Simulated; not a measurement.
# Nb4Ni4Ge4, r2SCAN with spin-orbit coupling: a self-consistent calculation at fixed positions

Program: an electronic-structure code (development build), plane waves with its own PAW datasets. The cell is a known structure type with other elements put in, then strained and with its atoms displaced. It was generated, and needn't be a real material.

## Input

Lengths are in Å, energies in eV and positions fractional. Keys for the starting density, mixing and convergence are left out.

```yaml
crystal:
  lattice:
    - [4.941982, 0.075791, 0.15012]
    - [0.055243, 3.825574, 0.058926]
    - [0.298835, 0.160932, 10.323454]
  atoms:
    - { symbol: Nb, position: [0.134345, 0.264603, 0.356372] }
    - { symbol: Nb, position: [0.376891, 0.73276, 0.842048] }
    - { symbol: Nb, position: [0.601753, 0.248807, 0.142339] }
    - { symbol: Nb, position: [0.882447, 0.743684, 0.642833] }
    - { symbol: Ni, position: [0.1003, 0.212135, 0.042977] }
    - { symbol: Ni, position: [0.39017, 0.760887, 0.543824] }
    - { symbol: Ni, position: [0.615845, 0.259849, 0.451115] }
    - { symbol: Ni, position: [0.900124, 0.770202, 0.967448] }
    - { symbol: Ge, position: [0.362631, 0.262945, 0.630041] }
    - { symbol: Ge, position: [0.16323, 0.706292, 0.114212] }
    - { symbol: Ge, position: [0.856542, 0.262312, 0.863895] }
    - { symbol: Ge, position: [0.625492, 0.747121, 0.365733] }
kpoints:
  mp_grid: { grid: [4, 5, 2], shift: [0.0, 0.0, 0.5] }
magnetization:
  noncollinear: true
  spin_orbit: true
scf:
  occupations: { method: methfessel_paxton, width: 0.0302 }
hamiltonian:
  pseudopotentials: { kind: paw_fr }
  xc: r2scan
basis:
  ecutwfc: 500
```

## Result

- Free energy: -58805.5853 eV per cell, -4900.4654 eV per atom (its zero depends on the PAW datasets)
- Energy extrapolated to zero smearing: -58805.5855 eV per cell
- Valence electrons: 180
- k-points at the start of the run: 20
- Spin: spinor wavefunctions, with every site's spin moment under 0.01 μB

Electrons near each atom are the smooth valence density's integral over a sphere (radii in Å: Nb 1.40, Ni 1.38, Ge 1.40). The spheres may overlap, only waves up to 11 Å⁻¹ are summed, and the values aren't ionic charges.

| Atom | Electrons |
|---|---|
| Nb 1 | 11.00 |
| Nb 2 | 11.03 |
| Nb 3 | 11.04 |
| Nb 4 | 11.01 |
| Ni 5 | 18.73 |
| Ni 6 | 18.72 |
| Ni 7 | 18.69 |
| Ni 8 | 18.66 |
| Ge 9 | 13.70 |
| Ge 10 | 13.93 |
| Ge 11 | 13.38 |
| Ge 12 | 13.76 |

Long-wave Fourier components of the smooth valence density, as the integral over the cell of the density times exp(-iG·r), in electrons:

| h k l | d, Å | Re | Im |
|---|---|---|---|
| 0 0 1 | 10.306 | 0.44 | 0.08 |
| 0 0 2 | 5.153 | 42.9 | -1.75 |
| 1 0 0 | 4.934 | -2.12 | -2.78 |
| 1 0 1 | 4.556 | 51.2 | 1.50 |
| 1 0 -1 | 4.352 | 50.5 | -3.14 |
| 0 1 0 | 3.823 | -1.33 | -0.03 |
| 1 0 2 | 3.673 | -25.7 | -1.66 |
| 0 1 1 | 3.619 | -7.11 | 0.96 |
| 0 1 -1 | 3.550 | 13.5 | 0.28 |
| 1 0 -2 | 3.464 | 35.1 | -0.01 |
| 0 0 3 | 3.435 | 4.76 | -7.57 |
| 0 1 2 | 3.115 | 7.66 | 1.90 |
| 1 1 0 | 3.064 | 5.11 | 0.33 |
| 0 1 -2 | 3.028 | 2.11 | 2.94 |

This state isn't known to be the ground state.
